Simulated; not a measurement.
# N4Li4H8, r2SCAN: a self-consistent calculation at fixed positions

Program: an electronic-structure code (development build), plane waves with its own PAW datasets. The cell is a slab in vacuum. It was generated, and needn't be a real material.

## Input

Lengths are in Å, energies in eV and positions fractional. Keys for the starting density, mixing and convergence are left out.

```yaml
crystal:
  lattice:
    - [4.916022, 0.0, 0.0]
    - [-0.112859, -4.954663, 0.0]
    - [0.0, 0.0, 14.872087]
  atoms:
    - { symbol: "N", position: [0.693773, 0.699944, 0.044826] }
    - { symbol: "N", position: [0.195684, 0.680157, 0.216102] }
    - { symbol: "N", position: [0.182136, 0.185735, 0.040904] }
    - { symbol: "N", position: [0.667222, 0.19226, 0.223662] }
    - { symbol: Li, position: [0.417904, 0.918387, 0.286343] }
    - { symbol: Li, position: [0.928321, 0.437631, 0.299396] }
    - { symbol: H, position: [0.549987, 0.597853, 0.051977] }
    - { symbol: H, position: [0.064999, 0.79216, 0.2149] }
    - { symbol: H, position: [0.347418, 0.337415, 0.041063] }
    - { symbol: H, position: [0.808242, 0.07193, 0.212208] }
    - { symbol: H, position: [0.704761, 0.785438, 0.095776] }
    - { symbol: H, position: [0.271965, 0.679778, 0.158589] }
    - { symbol: H, position: [0.17694, 0.116403, 0.103775] }
    - { symbol: H, position: [0.617421, 0.219505, 0.155899] }
    - { symbol: Li, position: [0.441125, 0.44575, 0.299041] }
    - { symbol: Li, position: [0.914588, 0.440281, 0.125384] }
kpoints:
  mp_grid: { grid: [4, 4, 1], shift: [0.5, 0.0, 0.0] }
magnetization:
  spin_polarized: false
scf:
  occupations: { method: fermi_dirac, width: 0.1036 }
  lower_state_search: "off"
hamiltonian:
  pseudopotentials: { kind: paw }
  xc: r2scan
basis:
  ecutwfc: 500
```

## Result

- Free energy: -2484.9033 eV per cell, -155.3065 eV per atom (its zero depends on the PAW datasets)
- Energy extrapolated to zero smearing: -2484.8228 eV per cell
- Valence electrons: 40
- k-points at the start of the run: 8
- Spin: not polarised

Electrons near each atom are the smooth valence density's integral over a sphere (radii in Å: N 1.02, Li 1.40, H 0.66). The spheres may overlap, only waves up to 11 Å⁻¹ are summed, and the values aren't ionic charges.

| Atom | Electrons |
|---|---|
| N 1 | 5.44 |
| N 2 | 5.59 |
| N 3 | 5.00 |
| N 4 | 5.37 |
| Li 5 | 3.15 |
| Li 6 | 2.79 |
| H 7 | 1.33 |
| H 8 | 1.34 |
| H 9 | 0.85 |
| H 10 | 1.14 |
| H 11 | 1.32 |
| H 12 | 1.13 |
| H 13 | 1.03 |
| H 14 | 0.92 |
| Li 15 | 2.90 |
| Li 16 | 3.03 |

Long-wave Fourier components of the smooth valence density, as its integral over the cell times exp(-iG·r), in electrons:

| h k l | d, Å | Re | Im |
|---|---|---|---|
| 0 0 1 | 14.872 | 16.2 | -27.6 |
| 0 0 2 | 7.436 | -7.32 | -11.9 |
| 0 0 3 | 4.957 | 2.88 | 2.56 |
| 0 1 0 | 4.955 | -3.94 | -0.84 |
| 1 0 0 | 4.915 | -1.22 | -0.09 |
| 0 1 1 | 4.701 | -1.30 | 3.12 |
| 0 1 -1 | 4.701 | -0.06 | -3.02 |
| 1 0 1 | 4.667 | 0.81 | 1.85 |
| 1 0 -1 | 4.667 | 1.23 | -0.62 |
| 0 1 2 | 4.123 | 1.44 | 0.72 |
| 0 1 -2 | 4.123 | 0.66 | -0.15 |
| 1 0 2 | 4.100 | 2.49 | -1.27 |
| 1 0 -2 | 4.100 | 0.37 | 2.66 |
| 0 0 4 | 3.718 | 9.98 | -6.74 |

This state isn't known to be the ground state.
